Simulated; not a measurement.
# RhMn3N, HSE06: a self-consistent calculation at fixed positions

Program: an electronic-structure code (development build), plane waves with its own PAW datasets. The cell matches entry 1009048 of the Crystallography Open Database, at 1.045 times its volume per atom.

## Input

Lengths are in Å, energies in eV and positions fractional. Keys for the starting density, mixing and convergence are left out.

```yaml
crystal:
  lattice:
    - [3.99626158, 0.0, 0.0]
    - [0.0, 3.99626158, 0.0]
    - [0.0, 0.0, 3.99626158]
  atoms:
    - { symbol: Rh, position: [0.0, 0.0, 0.0], spin: 1.0 }
    - { symbol: Mn, position: [0.0, 0.5, 0.5], spin: -4.5 }
    - { symbol: Mn, position: [0.5, 0.0, 0.5], spin: 4.5 }
    - { symbol: Mn, position: [0.5, 0.5, 0.0], spin: -4.5 }
    - { symbol: "N", position: [0.5, 0.5, 0.5], spin: 0.0 }
kpoints:
  mp_grid: { grid: [5, 5, 5], shift: [0, 0, 0] }
magnetization:
  spin_polarized: true
scf:
  occupations: { method: cold, width: 0.0502 }
hamiltonian:
  pseudopotentials: { kind: paw }
  xc: hse06
basis:
  ecutwfc: 420
```

## Result

- Free energy: -18484.7971 eV per cell, -3696.9594 eV per atom (its zero depends on the PAW datasets)
- Energy extrapolated to zero smearing: -18484.7973 eV per cell
- Valence electrons: 67
- k-points at the start of the run: 18
- Spin: collinear
- Total spin moment of the cell: about -4.0 μB

Electrons near each atom are the smooth valence density's integral over a sphere (radii in Å: Rh 1.40, Mn 1.40, N 1.02). The spheres may overlap, only waves up to 11 Å⁻¹ are summed, and the values aren't ionic charges. The spin moments are the program's own, from other spheres that don't overlap.

| Atom | Electrons | Spin moment, μB |
|---|---|---|
| Rh 1 | 16.32 | -0.11 |
| Mn 2 | 14.59 | -3.53 |
| Mn 3 | 14.59 | 3.56 |
| Mn 4 | 14.59 | -3.53 |
| N 5 | 5.16 | 0.06 |

Long-wave Fourier components of the smooth valence density, as its integral over the cell times exp(-iG·r), in electrons:

| h k l | d, Å | Re | Im |
|---|---|---|---|
| 0 0 1 | 3.996 | -2.84 | 0.00 |
| 0 1 0 | 3.996 | -2.84 | 0.00 |
| 1 0 0 | 3.996 | -2.84 | 0.00 |
| 0 1 1 | 2.826 | 3.49 | 0.00 |
| 0 1 -1 | 2.826 | 3.49 | 0.00 |
| 1 0 1 | 2.826 | 3.50 | 0.00 |
| 1 0 -1 | 2.826 | 3.50 | 0.00 |
| 1 1 0 | 2.826 | 3.49 | 0.00 |
| 1 -1 0 | 2.826 | 3.49 | 0.00 |
| 1 1 1 | 2.307 | 31.1 | 0.00 |
| 1 1 -1 | 2.307 | 31.1 | 0.00 |
| 1 -1 1 | 2.307 | 31.1 | 0.00 |
| 1 -1 -1 | 2.307 | 31.1 | 0.00 |
| 0 0 2 | 1.998 | 31.3 | 0.00 |

This state isn't known to be the ground state.
